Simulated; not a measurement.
# Sb6Be3, r2SCAN: a self-consistent calculation at fixed positions

Program: an electronic-structure code (development build), plane waves with its own PAW datasets. The cell is a known structure type with other elements put in, at an estimated volume. It was generated, and needn't be a real material.

## Input

Lengths are in Å, energies in eV and positions fractional. Keys for the starting density, mixing and convergence are left out.

```yaml
crystal:
  lattice:
    - [3.061495, 5.302658, 0.0]
    - [-3.061495, 5.302658, 0.0]
    - [0.0, 0.0, 6.70247]
  atoms:
    - { symbol: Sb, position: [0.4164, 0.8507, 0.21312] }
    - { symbol: Sb, position: [0.7329, 0.4164, 0.54645] }
    - { symbol: Sb, position: [0.8507, 0.7329, 0.87979] }
    - { symbol: Sb, position: [0.2671, 0.1493, 0.78688] }
    - { symbol: Sb, position: [0.1493, 0.5836, 0.45355] }
    - { symbol: Sb, position: [0.5836, 0.2671, 0.12021] }
    - { symbol: Be, position: [0.47, 0.53, 0.3333] }
    - { symbol: Be, position: [0.0, 0.47, 0.66663] }
    - { symbol: Be, position: [0.53, 0.0, 0.99997] }
kpoints:
  mp_grid: { grid: [4, 4, 3], shift: [0.0, 0.0, 0.0] }
magnetization:
  spin_polarized: false
scf:
  occupations: { method: fermi_dirac }
  lower_state_search: "off"
hamiltonian:
  pseudopotentials: { kind: paw }
  xc: r2scan
basis:
  ecutwfc: 500
```

## Result

- Free energy: -39259.5417 eV per cell, -4362.1713 eV per atom (its zero depends on the PAW datasets)
- Energy extrapolated to zero smearing: -39259.4755 eV per cell
- Valence electrons: 96
- k-points at the start of the run: 10
- Spin: not polarised

Electrons near each atom are the smooth valence density's integral over a sphere (radii in Å: Sb 1.40, Be 1.31). The spheres may overlap, only waves up to 11 Å⁻¹ are summed, and the values aren't ionic charges.

| Atom | Electrons |
|---|---|
| Sb 1 | 13.39 |
| Sb 2 | 13.39 |
| Sb 3 | 13.39 |
| Sb 4 | 13.39 |
| Sb 5 | 13.39 |
| Sb 6 | 13.39 |
| Be 7 | 3.93 |
| Be 8 | 3.93 |
| Be 9 | 3.93 |

Long-wave Fourier components of the smooth valence density, as its integral over the cell times exp(-iG·r), in electrons:

| h k l | d, Å | Re | Im |
|---|---|---|---|
| 1 0 0 | 5.303 | -10.7 | 0.00 |
| 0 1 0 | 5.303 | -10.7 | 0.00 |
| 1 1 0 | 5.303 | -10.7 | 0.00 |
| 1 0 1 | 4.159 | -13.9 | 24.1 |
| 1 0 -1 | 4.159 | -8.07 | -14.0 |
| 0 1 1 | 4.159 | 27.8 | 0.00 |
| 0 1 -1 | 4.159 | 16.1 | 0.00 |
| 1 1 1 | 4.159 | -8.07 | -14.0 |
| 1 1 -1 | 4.159 | -13.9 | 24.1 |
| 1 -1 0 | 3.062 | -11.3 | -20.8 |
| 2 1 0 | 3.062 | -11.3 | 20.8 |
| 1 2 0 | 3.062 | -11.3 | -20.8 |
| 0 1 2 | 2.833 | -35.4 | 0.00 |
| 0 1 -2 | 2.833 | -4.26 | 0.00 |

This state isn't known to be the ground state.
